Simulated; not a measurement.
# La4Ni3O8, a composed functional: a self-consistent calculation at fixed positions

Program: an electronic-structure code (development build), plane waves with its own PAW datasets. The cell matches entry 4339333 of the Crystallography Open Database, at 1.044 times its volume per atom.

## Input

Lengths are in Å, energies in eV and positions fractional. Keys for the starting density, mixing and convergence are left out.

```yaml
crystal:
  lattice:
    - [-2.01417622, 2.01417622, 13.24190349]
    - [2.01417622, -2.01417622, 13.24190349]
    - [2.01417622, 2.01417622, -13.24190349]
  atoms:
    - { symbol: La, position: [0.43296, 0.43296, 0.0] }
    - { symbol: La, position: [0.56704, 0.56704, 0.0] }
    - { symbol: La, position: [0.29976, 0.29976, 0.0] }
    - { symbol: La, position: [0.70024, 0.70024, 0.0] }
    - { symbol: Ni, position: [0.0, 0.0, 0.0] }
    - { symbol: Ni, position: [0.12497, 0.12497, 0.0] }
    - { symbol: Ni, position: [0.87503, 0.87503, 0.0] }
    - { symbol: O, position: [0.5, 0.0, 0.5] }
    - { symbol: O, position: [0.0, 0.5, 0.5] }
    - { symbol: O, position: [0.62558, 0.12558, 0.5] }
    - { symbol: O, position: [0.12558, 0.62558, 0.5] }
    - { symbol: O, position: [0.37442, 0.87442, 0.5] }
    - { symbol: O, position: [0.87442, 0.37442, 0.5] }
    - { symbol: O, position: [0.75, 0.25, 0.5] }
    - { symbol: O, position: [0.25, 0.75, 0.5] }
kpoints:
  mp_grid: { grid: [5, 5, 6], shift: [0.5, 0.5, 0.5] }
magnetization:
  spin_polarized: false
scf:
  occupations: { method: fermi_dirac }
  lower_state_search: "off"
hamiltonian:
  pseudopotentials: { kind: paw }
  xc:
    exchange: { pbe: { weight: 1.0, kappa: 0.578, mu: 0.2457 } }
    correlation: pbe
basis:
  ecutwfc: 420
```

## Result

- Free energy: -47167.1333 eV per cell, -3144.4756 eV per atom (its zero depends on the PAW datasets)
- Energy extrapolated to zero smearing: -47167.0506 eV per cell
- Valence electrons: 146
- k-points at the start of the run: 45
- Spin: not polarised

Electrons near each atom are the smooth valence density's integral over a sphere (radii in Å: La 1.40, Ni 1.38, O 0.95). The spheres may overlap, only waves up to 11 Å⁻¹ are summed, and the values aren't ionic charges.

| Atom | Electrons |
|---|---|
| La 1 | 8.21 |
| La 2 | 8.21 |
| La 3 | 8.23 |
| La 4 | 8.23 |
| Ni 5 | 17.78 |
| Ni 6 | 17.79 |
| Ni 7 | 17.79 |
| O 8 | 5.64 |
| O 9 | 5.64 |
| O 10 | 5.65 |
| O 11 | 5.65 |
| O 12 | 5.65 |
| O 13 | 5.65 |
| O 14 | 5.68 |
| O 15 | 5.68 |

Long-wave Fourier components of the smooth valence density, as its integral over the cell times exp(-iG·r), in electrons:

| h k l | d, Å | Re | Im |
|---|---|---|---|
| 1 1 -1 | 13.242 | 14.5 | 0.00 |
| 2 2 -2 | 6.621 | -13.2 | 0.00 |
| 3 3 -3 | 4.414 | 8.91 | 0.00 |
| 0 1 0 | 3.982 | 22.1 | 0.00 |
| 0 1 -1 | 3.982 | 22.1 | 0.00 |
| 1 0 0 | 3.982 | 22.1 | 0.00 |
| 1 0 -1 | 3.982 | 22.1 | 0.00 |
| 1 2 -1 | 3.665 | -0.58 | 0.00 |
| 1 2 -2 | 3.665 | -0.58 | 0.00 |
| 2 1 -2 | 3.665 | -0.58 | 0.00 |
| 2 1 -1 | 3.665 | -0.58 | 0.00 |
| 4 4 -4 | 3.311 | 63.8 | 0.00 |
| 2 3 -2 | 3.206 | -10.3 | 0.00 |
| 2 3 -3 | 3.206 | -10.3 | 0.00 |

This state isn't known to be the ground state.
